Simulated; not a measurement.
# Co3YbB2, r2SCAN: a self-consistent calculation at fixed positions

Program: an electronic-structure code (development build), plane waves with its own PAW datasets. The cell matches entry 1510630 of the Crystallography Open Database, at 0.979 times its volume per atom.

## Input

Lengths are in Å, energies in eV and positions fractional. Keys for the starting density, mixing and convergence are left out.

```yaml
crystal:
  lattice:
    - [4.95002568, 0.0, 0.0]
    - [-2.47501284, 4.28685133, 0.0]
    - [0.0, 0.0, 2.99881195]
  atoms:
    - { symbol: Co, position: [0.5, 0.0, 0.5], spin: 3.0 }
    - { symbol: Co, position: [0.5, 0.5, 0.5], spin: 3.0 }
    - { symbol: Co, position: [0.0, 0.5, 0.5], spin: 3.0 }
    - { symbol: Yb, position: [0.0, 0.0, 0.0], spin: 1.0 }
    - { symbol: B, position: [0.3333, 0.6667, 0.0] }
    - { symbol: B, position: [0.6666, 0.3333, 0.0] }
kpoints:
  mp_grid: { grid: [4, 4, 6], shift: [0.0, 0.0, 0.0] }
magnetization:
  spin_polarized: true
scf:
  occupations: { method: fermi_dirac }
hamiltonian:
  pseudopotentials: { kind: paw }
  xc: r2scan
basis:
  ecutwfc: 500
```

## Result

- Free energy: -29515.6064 eV per cell, -4919.2677 eV per atom (its zero depends on the PAW datasets)
- Energy extrapolated to zero smearing: -29515.5147 eV per cell
- Valence electrons: 81
- k-points at the start of the run: 28
- Spin: collinear
- Total spin moment of the cell: about 1.0 μB

Electrons near each atom are the smooth valence density's integral over a sphere (radii in Å: Co 1.39, Yb 1.40, B 1.15). The spheres may overlap, only waves up to 11 Å⁻¹ are summed, and the values aren't ionic charges. The spin moments are the program's own, from other spheres that don't overlap.

| Atom | Electrons | Spin moment, μB |
|---|---|---|
| Co 1 | 17.50 | -0.54 |
| Co 2 | 17.49 | 0.60 |
| Co 3 | 17.49 | 0.60 |
| Yb 4 | 22.16 | 0.46 |
| B 5 | 3.08 | -0.01 |
| B 6 | 3.08 | -0.01 |

Long-wave Fourier components of the smooth valence density, as its integral over the cell times exp(-iG·r), in electrons:

| h k l | d, Å | Re | Im |
|---|---|---|---|
| 0 1 0 | 4.287 | 2.88 | 0.00 |
| 1 0 0 | 4.287 | 2.88 | 0.00 |
| 1 -1 0 | 4.287 | 2.88 | 0.00 |
| 0 0 1 | 2.999 | -18.7 | 0.00 |
| 1 1 0 | 2.475 | 4.88 | 0.00 |
| 1 -2 0 | 2.475 | 4.88 | 0.00 |
| 2 -1 0 | 2.475 | 4.89 | 0.00 |
| 0 1 1 | 2.457 | 24.6 | 0.00 |
| 0 1 -1 | 2.457 | 24.6 | 0.00 |
| 1 0 1 | 2.457 | 24.6 | 0.00 |
| 1 0 -1 | 2.457 | 24.6 | 0.00 |
| 1 -1 1 | 2.457 | 24.6 | 0.00 |
| 1 -1 -1 | 2.457 | 24.6 | 0.00 |
| 0 2 0 | 2.143 | 42.3 | 0.00 |

A later search on this cell and these settings reached a state 1.2 meV per atom lower, so the state above isn't the ground state.
